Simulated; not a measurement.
# NaI, a composed functional: a self-consistent calculation at fixed positions

Program: an electronic-structure code (development build), plane waves with its own PAW datasets. The cell is a slab in vacuum. It was generated, and needn't be a real material.

## Input

Lengths are in Å, energies in eV and positions fractional. Keys for the starting density, mixing and convergence are left out.

```yaml
crystal:
  lattice:
    - [3.982198, 0.0, 0.0]
    - [0.028502, 3.976473, 0.0]
    - [0.0, 0.0, 18.75126343]
  atoms:
    - { symbol: Na, position: [0.006346, 0.936575, 0.45330279] }
    - { symbol: I, position: [0.532001, 0.525685, 0.54669721] }
kpoints:
  mp_grid: { grid: [5, 5, 1], shift: [0.0, 0.0, 0.0] }
magnetization:
  spin_polarized: false
scf:
  occupations: { method: fermi_dirac }
  lower_state_search: "off"
hamiltonian:
  pseudopotentials: { kind: paw }
  xc: { exchange: r2scan, correlation: pbe }
efield:
  axis: 3
  dipole_correction: true
basis:
  ecutwfc: 500
```

## Result

- Free energy: -9017.8150 eV per cell, -4508.9075 eV per atom (its zero depends on the PAW datasets)
- Energy extrapolated to zero smearing: -9017.8047 eV per cell
- Valence electrons: 26
- k-points at the start of the run: 13
- Spin: not polarised

Electrons near each atom are the smooth valence density's integral over a sphere (radii in Å: Na 1.40, I 1.40). The spheres may overlap, only waves up to 11 Å⁻¹ are summed, and the values aren't ionic charges.

| Atom | Electrons |
|---|---|
| Na 1 | 8.15 |
| I 2 | 15.09 |

Long-wave Fourier components of the smooth valence density, as its integral over the cell times exp(-iG·r), in electrons:

| h k l | d, Å | Re | Im |
|---|---|---|---|
| 0 0 1 | 18.751 | -24.6 | 2.40 |
| 0 0 2 | 9.376 | 20.6 | -4.30 |
| 0 0 3 | 6.250 | -14.9 | 5.32 |
| 0 0 4 | 4.688 | 8.48 | -5.36 |
| 1 0 0 | 3.982 | -4.97 | 2.21 |
| 0 1 0 | 3.977 | -5.62 | 4.84 |
| 1 0 1 | 3.895 | 3.87 | -7.57 |
| 1 0 -1 | 3.895 | 5.43 | 3.40 |
| 0 1 1 | 3.890 | 5.50 | -9.95 |
| 0 1 -1 | 3.890 | 5.02 | 0.75 |
| 0 0 5 | 3.750 | -2.25 | 4.66 |
| 1 0 2 | 3.665 | -2.32 | 12.0 |
| 1 0 -2 | 3.665 | -5.20 | -8.47 |
| 0 1 2 | 3.661 | -4.77 | 13.9 |

This state isn't known to be the ground state.
